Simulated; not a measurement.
# Li4O8W2, a composed functional: a self-consistent calculation at fixed positions

Program: an electronic-structure code (development build), plane waves with its own PAW datasets. The cell is strained, with displaced atoms. It was generated, and needn't be a real material.

## Input

Lengths are in Å, energies in eV and positions fractional. Keys for the starting density, mixing and convergence are left out.

```yaml
crystal:
  lattice:
    - [5.036634, 3.050382, -0.000204]
    - [4.962119, -2.928142, -0.032503]
    - [0.067026, -0.026505, -4.967015]
  atoms:
    - { symbol: Li, position: [0.189903, 0.471333, 0.814173] }
    - { symbol: Li, position: [0.551357, 0.805541, 0.696371] }
    - { symbol: Li, position: [0.815053, 0.531058, 0.19337] }
    - { symbol: Li, position: [0.442172, 0.192535, 0.313923] }
    - { symbol: O, position: [0.469389, 0.242033, 0.633569] }
    - { symbol: O, position: [0.769659, 0.504329, 0.863928] }
    - { symbol: O, position: [0.503637, 0.782516, 0.375566] }
    - { symbol: O, position: [0.244069, 0.500429, 0.116501] }
    - { symbol: O, position: [0.015871, 0.202956, 0.433072] }
    - { symbol: O, position: [0.820404, 0.967526, 0.069468] }
    - { symbol: O, position: [0.973268, 0.800689, 0.55715] }
    - { symbol: O, position: [0.194185, 0.046617, 0.928736] }
    - { symbol: W, position: [0.832114, 0.172038, 0.73281] }
    - { symbol: W, position: [0.159939, 0.821373, 0.239041] }
kpoints:
  mp_grid: { grid: [4, 4, 4], shift: [0.5, 0.0, 0.5] }
magnetization:
  spin_polarized: false
scf:
  occupations: { method: fermi_dirac, width: 0.0156 }
  lower_state_search: "off"
hamiltonian:
  pseudopotentials: { kind: paw }
  xc: { exchange: r2scan, correlation: pbesol }
basis:
  ecutwfc: 500
```

## Result

- Free energy: -26210.4693 eV per cell, -1872.1764 eV per atom (its zero depends on the PAW datasets)
- Energy extrapolated to zero smearing: -26210.4693 eV per cell
- Valence electrons: 88
- k-points at the start of the run: 32
- Spin: not polarised

Electrons near each atom are the smooth valence density's integral over a sphere (radii in Å: Li 1.40, O 0.95, W 1.40). The spheres may overlap, only waves up to 11 Å⁻¹ are summed, and the values aren't ionic charges.

| Atom | Electrons |
|---|---|
| Li 1 | 4.76 |
| Li 2 | 4.37 |
| Li 3 | 3.94 |
| Li 4 | 4.18 |
| O 5 | 5.72 |
| O 6 | 5.79 |
| O 7 | 5.72 |
| O 8 | 5.88 |
| O 9 | 5.79 |
| O 10 | 5.78 |
| O 11 | 5.77 |
| O 12 | 5.70 |
| W 13 | 12.77 |
| W 14 | 13.02 |

Long-wave Fourier components of the smooth valence density, as its integral over the cell times exp(-iG·r), in electrons:

| h k l | d, Å | Re | Im |
|---|---|---|---|
| 1 0 0 | 5.187 | 13.2 | -0.67 |
| 0 1 0 | 5.074 | 10.9 | -0.21 |
| 1 1 0 | 4.997 | 15.0 | 0.77 |
| 0 0 1 | 4.966 | -0.53 | 0.46 |
| 1 0 -1 | 3.588 | 18.5 | -0.91 |
| 1 0 1 | 3.586 | -11.2 | -2.42 |
| 0 1 1 | 3.582 | 12.4 | 0.19 |
| 1 1 1 | 3.553 | 1.93 | -0.36 |
| 0 1 -1 | 3.518 | -20.4 | 1.61 |
| 1 1 -1 | 3.493 | -0.85 | 1.43 |
| 1 -1 0 | 2.988 | 0.23 | 0.12 |
| 2 1 0 | 2.941 | 17.9 | 1.08 |
| 1 2 0 | 2.880 | 10.1 | -0.29 |
| 2 0 0 | 2.593 | -3.26 | 3.01 |

This state isn't known to be the ground state.
